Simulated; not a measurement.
# Ni2Mn4O8, a composed functional +U: a self-consistent calculation at fixed positions

Program: an electronic-structure code (development build), plane waves with its own PAW datasets. The cell is a known structure type with other elements put in, at an estimated volume. It was generated, and needn't be a real material.

## Input

Lengths are in Å, energies in eV and positions fractional. Keys for the starting density, mixing and convergence are left out.

```yaml
crystal:
  lattice:
    - [0.0, 5.56228851, 0.0]
    - [5.56228851, 0.0, 0.0]
    - [2.78114475, 2.78114475, -4.48910298]
  atoms:
    - { symbol: Ni, position: [0.0, 0.0, 0.0] }
    - { symbol: Ni, position: [0.75, 0.25, 0.5] }
    - { symbol: Mn, position: [0.875, 0.625, 0.75] }
    - { symbol: Mn, position: [0.375, 0.625, 0.25] }
    - { symbol: Mn, position: [0.375, 0.625, 0.75] }
    - { symbol: Mn, position: [0.375, 0.125, 0.25] }
    - { symbol: O, position: [0.613, 0.386, 0.228] }
    - { symbol: O, position: [0.136, 0.409, 0.728] }
    - { symbol: O, position: [0.159, 0.386, 0.228] }
    - { symbol: O, position: [0.136, 0.863, 0.728] }
    - { symbol: O, position: [0.137, 0.864, 0.272] }
    - { symbol: O, position: [0.614, 0.387, 0.772] }
    - { symbol: O, position: [0.591, 0.864, 0.272] }
    - { symbol: O, position: [0.614, 0.841, 0.772] }
kpoints:
  mp_grid: { grid: [4, 4, 4], shift: [0.0, 0.0, 0.0] }
magnetization:
  spin_polarized: false
scf:
  occupations: { method: fermi_dirac }
  lower_state_search: "off"
hamiltonian:
  pseudopotentials: { kind: paw }
  xc:
    exchange: { pbe: { weight: 1.0, kappa: 0.827, mu: 0.219 } }
    correlation: lda
  hubbard:
    projectors: all-electron-ortho-atomic
    sites:
      - { species: Ni, l: d, u_eff: 4.16 }
      - { species: O, l: p, u_eff: 1.34 }
basis:
  ecutwfc: 420
```

## Result

- Free energy: -32032.1798 eV per cell, -2288.0128 eV per atom (its zero depends on the PAW datasets)
- Energy extrapolated to zero smearing: -32031.8125 eV per cell
- Valence electrons: 144
- k-points at the start of the run: 13
- Spin: not polarised

Electrons near each atom are the smooth valence density's integral over a sphere (radii in Å: Ni 1.38, Mn 1.40, O 0.95). The spheres may overlap, only waves up to 11 Å⁻¹ are summed, and the values aren't ionic charges.

| Atom | Electrons |
|---|---|
| Ni 1 | 17.94 |
| Ni 2 | 17.94 |
| Mn 3 | 15.63 |
| Mn 4 | 15.63 |
| Mn 5 | 15.63 |
| Mn 6 | 15.63 |
| O 7 | 5.78 |
| O 8 | 5.78 |
| O 9 | 5.78 |
| O 10 | 5.78 |
| O 11 | 5.78 |
| O 12 | 5.78 |
| O 13 | 5.78 |
| O 14 | 5.78 |

Eigenvalues of the Hubbard occupation matrices (for one spin):

- Ni 1 3d: 0.74 0.74 0.90 0.98 0.98
- Ni 2 3d: 0.74 0.74 0.90 0.98 0.98
- O 7 2p: 0.81 0.84 0.84
- O 8 2p: 0.81 0.84 0.84
- O 9 2p: 0.81 0.84 0.84
- O 10 2p: 0.81 0.84 0.84
- O 11 2p: 0.81 0.84 0.84
- O 12 2p: 0.81 0.84 0.84
- O 13 2p: 0.81 0.84 0.84
- O 14 2p: 0.81 0.84 0.84

Long-wave Fourier components of the smooth valence density, as its integral over the cell times exp(-iG·r), in electrons:

| h k l | d, Å | Re | Im |
|---|---|---|---|
| 1 0 1 | 4.728 | -5.18 | 5.18 |
| 0 1 0 | 4.728 | -5.18 | 5.18 |
| 0 1 1 | 4.728 | -5.18 | -5.18 |
| 1 0 0 | 4.728 | -5.18 | -5.18 |
| 1 1 2 | 2.958 | 27.7 | 0.00 |
| 1 -1 1 | 2.958 | 27.7 | 0.00 |
| 1 -1 -1 | 2.958 | 27.7 | 0.00 |
| 1 1 0 | 2.958 | 27.7 | 0.00 |
| 0 2 1 | 2.781 | 26.9 | 0.00 |
| 2 0 1 | 2.781 | 26.9 | 0.00 |
| 1 0 2 | 2.635 | 25.5 | 25.5 |
| 0 1 2 | 2.635 | 25.5 | -25.5 |
| 0 1 -1 | 2.635 | 25.5 | 25.5 |
| 1 0 -1 | 2.635 | 25.5 | -25.5 |

This state isn't known to be the ground state.
